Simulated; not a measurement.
# In2Nd2, PBE +U: a self-consistent calculation at fixed positions

Program: an electronic-structure code (development build), plane waves with its own PAW datasets. The cell is a known structure type with other elements put in, at an estimated volume. It was generated, and needn't be a real material.

## Input

Lengths are in Å, energies in eV and positions fractional. Keys for the starting density, mixing and convergence are left out.

```yaml
crystal:
  lattice:
    - [0.0, 3.894695, 3.894695]
    - [3.894695, 0.0, 3.894695]
    - [3.894695, 3.894695, 0.0]
  atoms:
    - { symbol: In, position: [0.0, 0.0, 0.0] }
    - { symbol: In, position: [0.25, 0.25, 0.25] }
    - { symbol: Nd, position: [0.5, 0.5, 0.5] }
    - { symbol: Nd, position: [0.75, 0.75, 0.75] }
kpoints:
  mp_grid: { grid: [4, 4, 4], shift: [0.0, 0.0, 0.0] }
magnetization:
  spin_polarized: true
scf:
  occupations: { method: cold, width: 0.157 }
hamiltonian:
  pseudopotentials: { kind: paw }
  xc: pbe
  hubbard:
    projectors: all-electron-ortho-atomic
    sites: [{ species: Nd, l: f, u_eff: 3.13 }]
basis:
  ecutwfc: 420
```

## Result

- Free energy: -25857.1141 eV per cell, -6464.2785 eV per atom (its zero depends on the PAW datasets)
- Energy extrapolated to zero smearing: -25857.1146 eV per cell
- Valence electrons: 54
- k-points at the start of the run: 36 (the crystal's symmetry wasn't imposed)
- Spin: collinear
- Total spin moment of the cell: about 9.1 μB

Electrons near each atom are the smooth valence density's integral over a sphere (radii in Å: In 1.40, Nd 1.40). The spheres may overlap, only waves up to 11 Å⁻¹ are summed, and the values aren't ionic charges. The spin moments are the program's own, from other spheres that don't overlap.

| Atom | Electrons | Spin moment, μB |
|---|---|---|
| In 1 | 11.43 | 0.07 |
| In 2 | 11.43 | 0.07 |
| Nd 3 | 11.71 | 4.00 |
| Nd 4 | 11.71 | 4.00 |

Long-wave Fourier components of the smooth valence density, as its integral over the cell times exp(-iG·r), in electrons:

| h k l | d, Å | Re | Im |
|---|---|---|---|
| 0 0 1 | 4.497 | 0.32 | -0.32 |
| 0 1 0 | 4.497 | 0.32 | -0.32 |
| 1 0 0 | 4.497 | 0.32 | -0.32 |
| 1 1 1 | 4.497 | 0.32 | 0.32 |
| 1 2 1 | 2.754 | 25.8 | 0.00 |
| 2 1 1 | 2.754 | 25.9 | 0.00 |
| 0 1 -1 | 2.754 | 25.8 | 0.00 |
| 1 0 -1 | 2.754 | 25.9 | 0.00 |
| 1 1 2 | 2.754 | 25.9 | 0.00 |
| 1 -1 0 | 2.754 | 25.8 | 0.00 |
| 1 2 2 | 2.349 | 1.12 | -1.12 |
| 2 1 2 | 2.349 | 1.11 | -1.11 |
| 0 1 2 | 2.349 | 1.11 | 1.11 |
| 0 2 1 | 2.349 | 1.11 | 1.11 |

This state isn't known to be the ground state. An open f shell has many self-consistent states, and a run often ends in a higher one.
